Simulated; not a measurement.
# Co4Ge2, PBEsol with spin-orbit coupling: a self-consistent calculation at fixed positions

Program: an electronic-structure code (development build), plane waves with its own PAW datasets. The cell is a known structure type with other elements put in, then strained and with its atoms displaced. It was generated, and needn't be a real material.

## Input

Lengths are in Å, energies in eV and positions fractional. Keys for the starting density, mixing and convergence are left out.

```yaml
crystal:
  lattice:
    - [5.301583, 0.011142, -0.167287]
    - [0.010078, 4.604953, -0.067655]
    - [-0.100436, -0.044908, 3.058228]
  atoms:
    - { symbol: Co, position: [0.653795, 0.248118, 0.005857], spin: 3, spin_axis: [-0.0495, 0.99559, 0.07973] }
    - { symbol: Co, position: [0.346335, 0.737792, 0.991736], spin: 3, spin_axis: [-0.0495, 0.99559, 0.07973] }
    - { symbol: Co, position: [0.156445, 0.255517, 0.504906], spin: 3, spin_axis: [-0.0495, 0.99559, 0.07973] }
    - { symbol: Co, position: [0.853332, 0.735716, 0.50391], spin: 3, spin_axis: [-0.0495, 0.99559, 0.07973] }
    - { symbol: Ge, position: [0.000351, 0.995722, 0.008918] }
    - { symbol: Ge, position: [0.50112, 0.504943, 0.487728] }
kpoints:
  mp_grid: { grid: [4, 4, 6], shift: [0.0, 0.0, 0.0] }
magnetization:
  noncollinear: true
  spin_orbit: true
scf:
  occupations: { method: fermi_dirac }
hamiltonian:
  pseudopotentials: { kind: paw_fr }
  xc: pbesol
basis:
  ecutwfc: 420
```

## Result

- Free energy: -28874.7343 eV per cell, -4812.4557 eV per atom (its zero depends on the PAW datasets)
- Energy extrapolated to zero smearing: -28874.5965 eV per cell
- Valence electrons: 96
- k-points at the start of the run: 96
- Spin: spinor wavefunctions
- Total spin moment of the cell: about (1.3, 0.4, 0.2) μB

Electrons near each atom are the smooth valence density's integral over a sphere (radii in Å: Co 1.39, Ge 1.40). The spheres may overlap, only waves up to 11 Å⁻¹ are summed, and the values aren't ionic charges. The spin moments are the program's own, under a smooth weight round each atom that overlaps its neighbours', so an atom can show some of a neighbour's spin and they needn't add up to the total.

| Atom | Electrons | Spin moment (x, y, z), μB |
|---|---|---|
| Co 1 | 17.23 | 0.38, 0.10, 0.07 |
| Co 2 | 17.39 | 0.17, 0.06, 0.03 |
| Co 3 | 17.22 | 0.47, 0.15, 0.08 |
| Co 4 | 17.28 | 0.29, 0.10, 0.05 |
| Ge 5 | 14.62 | 0.02, 0.01, 0.00 |
| Ge 6 | 14.86 | 0.02, 0.01, 0.00 |

Long-wave Fourier components of the smooth valence density, as its integral over the cell times exp(-iG·r), in electrons:

| h k l | d, Å | Re | Im |
|---|---|---|---|
| 1 0 0 | 5.293 | 0.33 | -0.48 |
| 0 1 0 | 4.603 | -2.82 | 0.60 |
| 1 1 0 | 3.478 | 20.7 | 0.93 |
| 1 -1 0 | 3.469 | 20.2 | -0.29 |
| 0 0 1 | 3.053 | 0.00 | -0.42 |
| 1 0 -1 | 2.721 | -10.1 | -0.13 |
| 2 0 0 | 2.647 | 2.00 | 0.34 |
| 0 1 -1 | 2.579 | 19.1 | -0.14 |
| 1 0 1 | 2.574 | -8.01 | 0.79 |
| 0 1 1 | 2.510 | 16.9 | 0.06 |
| 1 1 -1 | 2.371 | 36.4 | 2.74 |
| 1 -1 -1 | 2.315 | -33.3 | 2.04 |
| 0 2 0 | 2.302 | -26.3 | -3.13 |
| 2 1 0 | 2.297 | -39.5 | 0.36 |

This state isn't known to be the ground state.
